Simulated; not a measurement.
# Ga, PBE: a self-consistent calculation at fixed positions

Program: an electronic-structure code (development build), plane waves with its own PAW datasets. The system is an isolated atom, molecule or cluster in a periodic box.

## Input

Lengths are in Å, energies in eV and positions fractional. Keys for the starting density, mixing and convergence are left out.

```yaml
crystal:
  lattice:
    - [6.533916, 0.0, 0.0]
    - [0.0, 7.286241, 0.0]
    - [0.0, 0.0, 7.362124]
  atoms:
    - { symbol: Ga, position: [0.270512, 0.031726, 0.615838] }
kpoints:
  mp_grid: { grid: [1, 1, 1], shift: [0.0, 0.0, 0.0] }
magnetization:
  spin_polarized: false
scf:
  occupations: { method: fermi_dirac }
  lower_state_search: "off"
hamiltonian:
  pseudopotentials: { kind: paw }
  xc: pbe
basis:
  ecutwfc: 420
```

## Result

- Free energy: -3780.3020 eV per cell, -3780.3020 eV per atom (its zero depends on the PAW datasets)
- Energy extrapolated to zero smearing: -3780.1714 eV per cell
- Valence electrons: 13
- k-points at the start of the run: 1
- Spin: not polarised

Electrons near each atom are the smooth valence density's integral over a sphere (radii in Å: Ga 1.40). The spheres may overlap, only waves up to 11 Å⁻¹ are summed, and the values aren't ionic charges.

| Atom | Electrons |
|---|---|
| Ga 1 | 11.49 |

Long-wave Fourier components of the smooth valence density, as its integral over the cell times exp(-iG·r), in electrons:

| h k l | d, Å | Re | Im |
|---|---|---|---|
| 0 0 1 | 7.362 | -8.91 | 7.94 |
| 0 1 0 | 7.286 | 11.7 | -2.36 |
| 1 0 0 | 6.534 | -1.52 | -11.7 |
| 0 1 1 | 5.179 | -6.66 | 8.89 |
| 0 1 -1 | 5.179 | -9.59 | -5.60 |
| 1 0 1 | 4.887 | 8.31 | 7.20 |
| 1 0 -1 | 4.887 | -6.20 | 9.08 |
| 1 1 0 | 4.864 | -3.54 | -10.4 |
| 1 -1 0 | 4.864 | 0.77 | -11.0 |
| 1 1 1 | 4.059 | 9.00 | 5.09 |
| 1 1 -1 | 4.059 | -4.02 | 9.53 |
| 1 -1 1 | 4.059 | 6.32 | 8.19 |
| 1 -1 -1 | 4.059 | -7.41 | 7.22 |
| 0 0 2 | 3.681 | 1.13 | -9.80 |

This state isn't known to be the ground state.
